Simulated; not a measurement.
# SBi2Te2Pb, r2SCAN: a self-consistent calculation at fixed positions

Program: an electronic-structure code (development build), plane waves with its own PAW datasets. The cell is a crystal's, with a point defect. It was generated, and needn't be a real material.

## Input

Lengths are in Å, energies in eV and positions fractional. Keys for the starting density, mixing and convergence are left out.

```yaml
crystal:
  lattice:
    - [0.959879, -4.64046, 0.045535]
    - [0.848986, -2.197588, -4.006871]
    - [10.425264, 4.733765, 0.31815]
  atoms:
    - { symbol: S, position: [0.998068, 0.032279, 0.014482] }
    - { symbol: Bi, position: [0.799938, 0.578336, 0.187438] }
    - { symbol: Bi, position: [0.192365, 0.397637, 0.807095] }
    - { symbol: Te, position: [0.573601, 0.208263, 0.361887] }
    - { symbol: Te, position: [0.426935, 0.774524, 0.639531] }
    - { symbol: Pb, position: [0.982244, 0.494135, 0.46753] }
kpoints:
  mp_grid: { grid: [5, 5, 2], shift: [0.5, 0.0, 0.0] }
magnetization:
  spin_polarized: false
scf:
  occupations: { method: fermi_dirac }
  lower_state_search: "off"
hamiltonian:
  pseudopotentials: { kind: paw }
  xc: r2scan
basis:
  ecutwfc: 500
```

## Result

- Free energy: -51637.2851 eV per cell, -8606.2142 eV per atom (its zero depends on the PAW datasets)
- Energy extrapolated to zero smearing: -51637.2355 eV per cell
- Valence electrons: 82
- k-points at the start of the run: 26
- Spin: not polarised

Electrons near each atom are the smooth valence density's integral over a sphere (radii in Å: S 1.32, Bi 1.40, Te 1.40, Pb 1.40). The spheres may overlap, only waves up to 11 Å⁻¹ are summed, and the values aren't ionic charges.

| Atom | Electrons |
|---|---|
| S 1 | 4.98 |
| Bi 2 | 12.58 |
| Bi 3 | 12.52 |
| Te 4 | 14.14 |
| Te 5 | 14.01 |
| Pb 6 | 12.06 |

Long-wave Fourier components of the smooth valence density, as its integral over the cell times exp(-iG·r), in electrons:

| h k l | d, Å | Re | Im |
|---|---|---|---|
| 0 0 1 | 11.150 | -16.5 | -2.94 |
| 0 0 2 | 5.575 | -7.00 | 3.01 |
| 1 0 -1 | 4.086 | -15.6 | 1.21 |
| 0 1 0 | 4.039 | -18.0 | -2.15 |
| 1 0 0 | 4.023 | -0.77 | 1.36 |
| 1 1 0 | 4.002 | -15.6 | -3.40 |
| 1 1 -1 | 3.971 | -1.83 | -1.67 |
| 0 1 1 | 3.879 | -3.62 | 0.53 |
| 0 1 -1 | 3.721 | 10.7 | -2.00 |
| 0 0 3 | 3.717 | -1.86 | -7.30 |
| 1 0 -2 | 3.674 | 8.32 | -1.69 |
| 1 1 1 | 3.591 | 8.23 | 0.84 |
| 1 0 1 | 3.540 | 32.8 | -2.33 |
| 1 1 -2 | 3.525 | 32.3 | 4.55 |

This state isn't known to be the ground state.
